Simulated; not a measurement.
# AmO2, PBE +U: a self-consistent calculation at fixed positions

Program: an electronic-structure code (development build), plane waves with its own PAW datasets. The cell is a known structure type with other elements put in, at an estimated volume. It was generated, and needn't be a real material.

## Input

Lengths are in Å, energies in eV and positions fractional. Keys for the starting density, mixing and convergence are left out.

```yaml
crystal:
  lattice:
    - [0.0, 2.69752756, 2.69752756]
    - [2.69752756, 0.0, 2.69752756]
    - [2.69752756, 2.69752756, 0.0]
  symmetry: { detect: false, time_reversal: true }
  atoms:
    - { symbol: Am, position: [0.0, 0.0, 0.0], spin: 5.0 }
    - { symbol: O, position: [0.25, 0.25, 0.25] }
    - { symbol: O, position: [0.75, 0.75, 0.75] }
kpoints:
  mp_grid: { grid: [6, 6, 6], shift: [0.0, 0.0, 0.0] }
magnetization:
  spin_polarized: true
scf:
  occupations: { method: gaussian, width: 0.0247 }
hamiltonian:
  pseudopotentials: { kind: paw }
  xc: pbe
  hubbard:
    projectors: all-electron-ortho-atomic
    sites: [{ species: Am, l: f, u_eff: 2.74 }]
basis:
  ecutwfc: 420
```

## Result

- Free energy: -16752.2273 eV per cell, -5584.0758 eV per atom (its zero depends on the PAW datasets)
- Energy extrapolated to zero smearing: -16752.2268 eV per cell
- Valence electrons: 29
- k-points at the start of the run: 112
- Spin: collinear
- Total spin moment of the cell: about 5.0 μB

Electrons near each atom are the smooth valence density's integral over a sphere (radii in Å: Am 1.40, O 0.95). The spheres may overlap, only waves up to 11 Å⁻¹ are summed, and the values aren't ionic charges. The spin moments are the program's own, from other spheres that don't overlap.

| Atom | Electrons | Spin moment, μB |
|---|---|---|
| Am 1 | 14.43 | 5.01 |
| O 2 | 5.69 | -0.28 |
| O 3 | 5.69 | -0.28 |

Eigenvalues of the Hubbard occupation matrices (spin up; spin down):

- Am 1 5f: 0.22 0.86 0.86 0.86 0.98 0.98 0.98; 0.02 0.02 0.02 0.03 0.03 0.03 0.09

Long-wave Fourier components of the smooth valence density, as the integral over the cell of the density times exp(-iG·r), in electrons:

| h k l | d, Å | Re | Im |
|---|---|---|---|
| 0 0 1 | 3.115 | 8.95 | 0.00 |
| 0 1 0 | 3.115 | 8.95 | 0.00 |
| 1 0 0 | 3.115 | 8.95 | 0.00 |
| 1 1 1 | 3.115 | 8.95 | 0.00 |
| 0 1 1 | 2.697 | -0.85 | 0.00 |
| 1 0 1 | 2.697 | -0.85 | 0.00 |
| 1 1 0 | 2.697 | -0.85 | 0.00 |
| 0 1 -1 | 1.907 | 9.75 | 0.00 |
| 1 0 -1 | 1.907 | 9.75 | 0.00 |
| 1 1 2 | 1.907 | 9.75 | 0.00 |
| 1 2 1 | 1.907 | 9.75 | 0.00 |
| 1 -1 0 | 1.907 | 9.75 | 0.00 |
| 2 1 1 | 1.907 | 9.75 | 0.00 |
| 0 1 2 | 1.627 | 2.69 | 0.00 |

This state isn't known to be the ground state. An open f shell has many self-consistent states, and a run often ends in a higher one.
